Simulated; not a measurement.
# Ge8Li4Ca4, r2SCAN: a self-consistent calculation at fixed positions

Program: an electronic-structure code (development build), plane waves with its own PAW datasets. The cell is strained, with displaced atoms. It was generated, and needn't be a real material.

## Input

Lengths are in Å, energies in eV and positions fractional. Keys for the starting density, mixing and convergence are left out.

```yaml
crystal:
  lattice:
    - [7.880875, -0.121851, -0.010865]
    - [-0.05934, 3.877732, 0.025668]
    - [-0.014501, 0.070342, 10.674833]
  atoms:
    - { symbol: Ge, position: [0.686008, 0.210682, 0.686137] }
    - { symbol: Ge, position: [0.848618, 0.758723, 0.176074] }
    - { symbol: Ge, position: [0.175601, 0.28817, 0.838123] }
    - { symbol: Ge, position: [0.359712, 0.736926, 0.315218] }
    - { symbol: Li, position: [0.00431, 0.232857, 0.616539] }
    - { symbol: Li, position: [0.490484, 0.766538, 0.116644] }
    - { symbol: Li, position: [0.495704, 0.215833, 0.871596] }
    - { symbol: Li, position: [4.6e-05, 0.76619, 0.38955] }
    - { symbol: Ge, position: [0.23888, 0.250363, 0.452388] }
    - { symbol: Ge, position: [0.263323, 0.756146, 0.928391] }
    - { symbol: Ge, position: [0.741368, 0.254282, 0.059792] }
    - { symbol: Ge, position: [0.791118, 0.72841, 0.564029] }
    - { symbol: Ca, position: [0.147936, 0.283089, 0.138284] }
    - { symbol: Ca, position: [0.372752, 0.773044, 0.640715] }
    - { symbol: Ca, position: [0.626858, 0.177975, 0.347312] }
    - { symbol: Ca, position: [0.907079, 0.789185, 0.900131] }
kpoints:
  mp_grid: { grid: [3, 5, 2], shift: [0.0, 0.0, 0.5] }
magnetization:
  spin_polarized: false
scf:
  occupations: { method: fermi_dirac, width: 0.0835 }
  lower_state_search: "off"
hamiltonian:
  pseudopotentials: { kind: paw }
  xc: r2scan
basis:
  ecutwfc: 500
```

## Result

- Free energy: -42537.6157 eV per cell, -2658.6010 eV per atom (its zero depends on the PAW datasets)
- Energy extrapolated to zero smearing: -42537.5576 eV per cell
- Valence electrons: 164
- k-points at the start of the run: 15
- Spin: not polarised

Electrons near each atom are the smooth valence density's integral over a sphere (radii in Å: Ge 1.40, Li 1.40, Ca 1.40). The spheres may overlap, only waves up to 11 Å⁻¹ are summed, and the values aren't ionic charges.

| Atom | Electrons |
|---|---|
| Ge 1 | 13.03 |
| Ge 2 | 13.14 |
| Ge 3 | 13.37 |
| Ge 4 | 13.05 |
| Li 5 | 2.86 |
| Li 6 | 2.84 |
| Li 7 | 2.86 |
| Li 8 | 2.81 |
| Ge 9 | 12.99 |
| Ge 10 | 13.40 |
| Ge 11 | 13.10 |
| Ge 12 | 13.05 |
| Ca 13 | 8.45 |
| Ca 14 | 8.43 |
| Ca 15 | 8.49 |
| Ca 16 | 8.52 |

Long-wave Fourier components of the smooth valence density, as its integral over the cell times exp(-iG·r), in electrons:

| h k l | d, Å | Re | Im |
|---|---|---|---|
| 0 0 1 | 10.674 | 3.99 | -0.18 |
| 1 0 0 | 7.878 | 2.87 | -1.99 |
| 1 0 -1 | 6.346 | 12.1 | -3.53 |
| 1 0 1 | 6.331 | 17.0 | 1.31 |
| 0 0 2 | 5.337 | 3.29 | 0.00 |
| 1 0 -2 | 4.424 | -35.0 | 1.83 |
| 1 0 2 | 4.414 | 50.8 | -4.62 |
| 2 0 0 | 3.939 | -53.5 | 9.06 |
| 0 1 0 | 3.876 | 3.75 | 1.13 |
| 2 0 -1 | 3.698 | -12.1 | 2.06 |
| 2 0 1 | 3.692 | 9.99 | -8.75 |
| 0 1 1 | 3.659 | 7.73 | 0.45 |
| 0 1 -1 | 3.628 | -11.6 | -1.14 |
| 0 0 3 | 3.558 | -0.80 | 8.76 |

This state isn't known to be the ground state.
